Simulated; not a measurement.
# Lu8Zn7Tl, PBE: a self-consistent calculation at fixed positions

Program: an electronic-structure code (development build), plane waves with its own PAW datasets. The cell is a crystal's, with a point defect. It was generated, and needn't be a real material.

## Input

Lengths are in Å, energies in eV and positions fractional. Keys for the starting density, mixing and convergence are left out.

```yaml
crystal:
  lattice:
    - [6.825562, 3.409984, 0.000894]
    - [-0.01083, 6.841629, 0.001015]
    - [0.000387, 0.001015, 6.829341]
  atoms:
    - { symbol: Lu, position: [0.00546, 0.976218, 0.984179] }
    - { symbol: Lu, position: [0.978487, 0.992629, 0.471967] }
    - { symbol: Lu, position: [0.010722, 0.509096, 0.031212] }
    - { symbol: Lu, position: [0.992928, 0.483032, 0.507724] }
    - { symbol: Lu, position: [0.498998, 0.25492, 0.015148] }
    - { symbol: Lu, position: [0.510565, 0.26436, 0.500589] }
    - { symbol: Lu, position: [0.512058, 0.741824, 0.033452] }
    - { symbol: Lu, position: [0.498163, 0.776422, 0.496903] }
    - { symbol: Zn, position: [0.24389, 0.154867, 0.26073] }
    - { symbol: Tl, position: [0.243219, 0.122831, 0.761016] }
    - { symbol: Zn, position: [0.262783, 0.613884, 0.219303] }
    - { symbol: Zn, position: [0.238156, 0.644816, 0.772761] }
    - { symbol: Zn, position: [0.775121, 0.347626, 0.252688] }
    - { symbol: Zn, position: [0.734116, 0.374996, 0.711157] }
    - { symbol: Zn, position: [0.75023, 0.859385, 0.279239] }
    - { symbol: Zn, position: [0.732419, 0.883551, 0.765532] }
kpoints:
  mp_grid: { grid: [3, 3, 3], shift: [0.0, 0.0, 0.5] }
magnetization:
  spin_polarized: false
scf:
  occupations: { method: fermi_dirac }
  lower_state_search: "off"
hamiltonian:
  pseudopotentials: { kind: paw }
  xc: pbe
basis:
  ecutwfc: 420
```

## Result

- Free energy: -152539.6892 eV per cell, -9533.7306 eV per atom (its zero depends on the PAW datasets)
- Energy extrapolated to zero smearing: -152539.5112 eV per cell
- Valence electrons: 297
- k-points at the start of the run: 14
- Spin: not polarised

Electrons near each atom are the smooth valence density's integral over a sphere (radii in Å: Lu 1.40, Zn 1.40, Tl 1.40). The spheres may overlap, only waves up to 11 Å⁻¹ are summed, and the values aren't ionic charges.

| Atom | Electrons |
|---|---|
| Lu 1 | 22.99 |
| Lu 2 | 22.99 |
| Lu 3 | 22.99 |
| Lu 4 | 22.96 |
| Lu 5 | 22.94 |
| Lu 6 | 22.97 |
| Lu 7 | 22.94 |
| Lu 8 | 22.97 |
| Zn 9 | 11.43 |
| Tl 10 | 11.59 |
| Zn 11 | 11.53 |
| Zn 12 | 11.39 |
| Zn 13 | 11.46 |
| Zn 14 | 11.40 |
| Zn 15 | 11.51 |
| Zn 16 | 11.36 |

Long-wave Fourier components of the smooth valence density, as its integral over the cell times exp(-iG·r), in electrons:

| h k l | d, Å | Re | Im |
|---|---|---|---|
| 1 0 0 | 6.831 | 0.10 | 4.22 |
| 0 0 1 | 6.829 | -0.84 | -12.3 |
| 0 1 0 | 6.125 | -0.12 | 1.20 |
| 1 1 0 | 6.110 | -0.56 | 5.99 |
| 1 0 1 | 4.830 | 1.11 | -12.7 |
| 1 0 -1 | 4.829 | 0.16 | -12.5 |
| 0 1 1 | 4.560 | -4.20 | 13.3 |
| 0 1 -1 | 4.559 | -3.49 | 4.66 |
| 1 1 1 | 4.554 | 0.37 | 12.3 |
| 1 1 -1 | 4.553 | 3.46 | 3.93 |
| 1 -1 0 | 3.796 | -1.04 | 3.32 |
| 2 1 0 | 3.785 | 1.41 | 5.28 |
| 1 2 0 | 3.421 | 73.5 | -1.37 |
| 2 0 0 | 3.416 | 75.8 | -3.99 |

This state isn't known to be the ground state.
